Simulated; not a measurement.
# NiSnYb, r2SCAN +U: a self-consistent calculation at fixed positions

Program: an electronic-structure code (development build), plane waves with its own PAW datasets. The cell is a known structure type with other elements put in, at an estimated volume. It was generated, and needn't be a real material.

## Input

Lengths are in Å, energies in eV and positions fractional. Keys for the starting density, mixing and convergence are left out.

```yaml
crystal:
  lattice:
    - [0.0, 3.16182855, 3.16182855]
    - [3.16182855, 0.0, 3.16182855]
    - [3.16182855, 3.16182855, 0.0]
  atoms:
    - { symbol: Ni, position: [0.0, 0.0, 0.0], spin: 2.0 }
    - { symbol: Sn, position: [0.25, 0.25, 0.25] }
    - { symbol: Yb, position: [0.75, 0.75, 0.75], spin: -1.0 }
kpoints:
  mp_grid: { grid: [5, 5, 5], shift: [0.0, 0.0, 0.0] }
magnetization:
  spin_polarized: true
scf:
  occupations: { method: gaussian, width: 0.2142 }
hamiltonian:
  pseudopotentials: { kind: paw }
  xc: r2scan
  hubbard:
    projectors: all-electron-ortho-atomic
    sites:
      - { species: Ni, l: d, u: 1.95, j: 0.82 }
      - { species: Yb, l: f, u: 7.14, j: 0.63 }
basis:
  ecutwfc: 500
```

## Result

- Free energy: -25689.9465 eV per cell, -8563.3155 eV per atom (its zero depends on the PAW datasets)
- Energy extrapolated to zero smearing: -25689.9175 eV per cell
- Valence electrons: 56
- k-points at the start of the run: 63 (the crystal's symmetry wasn't imposed)
- Spin: collinear
- Total spin moment of the cell: about -1.1 μB

Electrons near each atom are the smooth valence density's integral over a sphere (radii in Å: Ni 1.38, Sn 1.40, Yb 1.40). The spheres may overlap, only waves up to 11 Å⁻¹ are summed, and the values aren't ionic charges. The spin moments are the program's own, from other spheres that don't overlap.

| Atom | Electrons | Spin moment, μB |
|---|---|---|
| Ni 1 | 17.80 | -0.01 |
| Sn 2 | 12.42 | 0.00 |
| Yb 3 | 21.93 | -1.01 |

Long-wave Fourier components of the smooth valence density, as the integral over the cell of the density times exp(-iG·r), in electrons:

| h k l | d, Å | Re | Im |
|---|---|---|---|
| 0 0 1 | 3.651 | 14.9 | 8.49 |
| 0 1 0 | 3.651 | 14.9 | 8.49 |
| 1 0 0 | 3.651 | 14.9 | 8.49 |
| 1 1 1 | 3.651 | 14.9 | -8.49 |
| 0 1 1 | 3.162 | -11.2 | 0.00 |
| 1 0 1 | 3.162 | -11.2 | 0.00 |
| 1 1 0 | 3.162 | -11.2 | 0.00 |
| 0 1 -1 | 2.236 | 30.5 | 0.00 |
| 1 0 -1 | 2.236 | 30.5 | 0.00 |
| 1 1 2 | 2.236 | 30.5 | 0.00 |
| 1 2 1 | 2.236 | 30.5 | 0.00 |
| 1 -1 0 | 2.236 | 30.5 | 0.00 |
| 2 1 1 | 2.236 | 30.5 | 0.00 |
| 0 1 2 | 1.907 | 10.0 | -6.27 |

A later search on this cell and these settings reached a lower state, so the state above isn't the ground state.
